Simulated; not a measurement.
# Mg2CuLa, r2SCAN: a self-consistent calculation at fixed positions

Program: an electronic-structure code (development build), plane waves with its own PAW datasets. The cell is a known structure type with other elements put in, then strained and with its atoms displaced. It was generated, and needn't be a real material.

## Input

Lengths are in Å, energies in eV and positions fractional. Keys for the starting density, mixing and convergence are left out.

```yaml
crystal:
  lattice:
    - [-0.010333, 3.707418, 3.519779]
    - [3.664769, -0.01379, 3.523236]
    - [3.672774, 3.71888, -0.021794]
  atoms:
    - { symbol: Mg, position: [0.246566, 0.221756, 0.280977] }
    - { symbol: Mg, position: [0.743782, 0.74364, 0.724075] }
    - { symbol: Cu, position: [0.489065, 0.520836, 0.477495] }
    - { symbol: La, position: [0.026275, 0.010519, 0.990816] }
kpoints:
  mp_grid: { grid: [4, 4, 4], shift: [0.5, 0.0, 0.5] }
magnetization:
  spin_polarized: false
scf:
  occupations: { method: gaussian, width: 0.011 }
  lower_state_search: "off"
hamiltonian:
  pseudopotentials: { kind: paw }
  xc: r2scan
basis:
  ecutwfc: 500
```

## Result

- Free energy: -16748.1806 eV per cell, -4187.0452 eV per atom (its zero depends on the PAW datasets)
- Energy extrapolated to zero smearing: -16748.1806 eV per cell
- Valence electrons: 50
- k-points at the start of the run: 32
- Spin: not polarised

Electrons near each atom are the smooth valence density's integral over a sphere (radii in Å: Mg 1.40, Cu 1.40, La 1.40). The spheres may overlap, only waves up to 11 Å⁻¹ are summed, and the values aren't ionic charges.

| Atom | Electrons |
|---|---|
| Mg 1 | 8.92 |
| Mg 2 | 8.92 |
| Cu 3 | 18.16 |
| La 4 | 8.25 |

Long-wave Fourier components of the smooth valence density, as its integral over the cell times exp(-iG·r), in electrons:

| h k l | d, Å | Re | Im |
|---|---|---|---|
| 0 0 1 | 4.219 | -13.0 | -1.93 |
| 0 1 0 | 4.206 | -9.07 | 1.87 |
| 1 0 0 | 4.201 | -10.5 | -2.16 |
| 1 1 1 | 4.184 | -8.45 | -2.14 |
| 1 0 1 | 3.720 | 5.69 | 2.52 |
| 0 1 1 | 3.674 | 5.88 | -1.30 |
| 1 1 0 | 3.532 | 5.49 | -4.21 |
| 1 -1 0 | 2.615 | 29.4 | 1.37 |
| 1 1 2 | 2.613 | 28.8 | 3.98 |
| 0 1 -1 | 2.571 | 28.4 | -2.38 |
| 1 0 -1 | 2.553 | 29.0 | -0.99 |
| 2 1 1 | 2.553 | 28.7 | 3.00 |
| 1 2 1 | 2.540 | 28.7 | 1.63 |
| 1 0 2 | 2.235 | -5.07 | -4.35 |

This state isn't known to be the ground state.
